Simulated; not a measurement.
# OH, PBE: a self-consistent calculation at fixed positions

Program: an electronic-structure code (development build), plane waves with its own PAW datasets. The system is an isolated atom, molecule or cluster in a periodic box.

## Input

Lengths are in Å, energies in eV and positions fractional. Keys for the starting density, mixing and convergence are left out.

```yaml
crystal:
  lattice:
    - [8.856224, 0.0, 0.0]
    - [0.0, 8.758632, 0.0]
    - [0.0, 0.0, 8.695612]
  atoms:
    - { symbol: O, position: [0.54563309, 0.521501757, 0.510755011], spin: 1.0 }
    - { symbol: H, position: [0.45436691, 0.478498243, 0.489244989], spin: 0.0 }
kpoints:
  mp_grid: { grid: [1, 1, 1], shift: [0.0, 0.0, 0.0] }
magnetization:
  spin_polarized: true
scf:
  occupations: { method: fermi_dirac }
hamiltonian:
  pseudopotentials: { kind: paw }
  xc: pbe
basis:
  ecutwfc: 420
```

## Result

- Free energy: -580.0814 eV per cell, -290.0407 eV per atom (its zero depends on the PAW datasets)
- Energy extrapolated to zero smearing: -580.0748 eV per cell
- Valence electrons: 7
- k-points at the start of the run: 1
- Spin: collinear
- Total spin moment of the cell: about 1.0 μB

Electrons near each atom are the smooth valence density's integral over a sphere (radii in Å: O 0.95, H 0.66). The spheres may overlap, only waves up to 11 Å⁻¹ are summed, and the values aren't ionic charges. The spin moments are the program's own, from other spheres that don't overlap.

| Atom | Electrons | Spin moment, μB |
|---|---|---|
| O 1 | 5.54 | 0.27 |
| H 2 | 1.21 | 0.00 |

Long-wave Fourier components of the smooth valence density, as its integral over the cell times exp(-iG·r), in electrons:

| h k l | d, Å | Re | Im |
|---|---|---|---|
| 1 0 0 | 8.856 | -6.43 | 1.54 |
| 0 1 0 | 8.759 | -6.65 | 0.74 |
| 0 0 1 | 8.696 | -6.63 | 0.37 |
| 1 1 0 | 6.228 | 5.85 | -2.13 |
| 1 -1 0 | 6.228 | 6.37 | -0.79 |
| 1 0 1 | 6.205 | 5.98 | -1.80 |
| 1 0 -1 | 6.205 | 6.20 | -1.12 |
| 0 1 1 | 6.171 | 6.25 | -1.05 |
| 0 1 -1 | 6.171 | 6.36 | -0.35 |
| 1 1 1 | 5.063 | -5.40 | 2.33 |
| 1 1 -1 | 5.063 | -5.70 | 1.71 |
| 1 -1 1 | 5.063 | -6.00 | 1.09 |
| 1 -1 -1 | 5.063 | -6.10 | 0.42 |
| 2 0 0 | 4.428 | 4.96 | -2.59 |

This state isn't known to be the ground state.
